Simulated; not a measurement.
# Bi4Cu4, PBE: a self-consistent calculation at fixed positions

Program: an electronic-structure code (development build), plane waves with its own PAW datasets. The cell is strained, with displaced atoms. It was generated, and needn't be a real material.

## Input

Lengths are in Å, energies in eV and positions fractional. Keys for the starting density, mixing and convergence are left out.

```yaml
crystal:
  lattice:
    - [5.178789, -0.004368, 0.080812]
    - [-0.003561, 4.387841, -0.03369]
    - [0.122511, -0.062642, 8.180643]
  atoms:
    - { symbol: Bi, position: [0.308308, 0.533564, 0.167454] }
    - { symbol: Bi, position: [0.729673, 0.57458, 0.821352] }
    - { symbol: Cu, position: [0.24972, 0.995411, 0.439425] }
    - { symbol: Cu, position: [0.787013, 0.01251, 0.561569] }
    - { symbol: Bi, position: [0.218393, 0.948688, 0.736616] }
    - { symbol: Bi, position: [0.732387, 0.951174, 0.27823] }
    - { symbol: Cu, position: [0.025326, 0.469064, 0.525738] }
    - { symbol: Cu, position: [0.559333, 0.511459, 0.501156] }
kpoints:
  mp_grid: { grid: [4, 4, 3], shift: [0.0, 0.5, 0.5] }
magnetization:
  spin_polarized: false
scf:
  occupations: { method: fermi_dirac }
  lower_state_search: "off"
hamiltonian:
  pseudopotentials: { kind: paw }
  xc: pbe
basis:
  ecutwfc: 420
```

## Result

- Free energy: -76085.0029 eV per cell, -9510.6254 eV per atom (its zero depends on the PAW datasets)
- Energy extrapolated to zero smearing: -76084.9419 eV per cell
- Valence electrons: 136
- k-points at the start of the run: 24
- Spin: not polarised

Electrons near each atom are the smooth valence density's integral over a sphere (radii in Å: Bi 1.40, Cu 1.40). The spheres may overlap, only waves up to 11 Å⁻¹ are summed, and the values aren't ionic charges.

| Atom | Electrons |
|---|---|
| Bi 1 | 12.76 |
| Bi 2 | 12.80 |
| Cu 3 | 18.68 |
| Cu 4 | 18.91 |
| Bi 5 | 12.89 |
| Bi 6 | 12.91 |
| Cu 7 | 18.60 |
| Cu 8 | 18.56 |

Long-wave Fourier components of the smooth valence density, as the integral over the cell of the density times exp(-iG·r), in electrons:

| h k l | d, Å | Re | Im |
|---|---|---|---|
| 0 0 1 | 8.177 | -61.0 | 3.78 |
| 1 0 0 | 5.177 | 0.29 | 3.95 |
| 1 0 1 | 4.436 | -16.0 | 5.05 |
| 0 1 0 | 4.388 | 0.64 | 10.9 |
| 1 0 -1 | 4.315 | 2.41 | -13.6 |
| 0 0 2 | 4.088 | 23.8 | -4.54 |
| 0 1 -1 | 3.891 | -7.96 | 6.90 |
| 0 1 1 | 3.842 | -10.4 | 2.73 |
| 1 -1 0 | 3.349 | 9.12 | 1.88 |
| 1 1 0 | 3.345 | 6.33 | -8.36 |
| 1 0 2 | 3.257 | 6.19 | -3.86 |
| 1 0 -2 | 3.162 | 1.60 | 7.59 |
| 1 -1 1 | 3.134 | 17.8 | -0.82 |
| 1 1 1 | 3.105 | 14.5 | 7.16 |

This state isn't known to be the ground state.
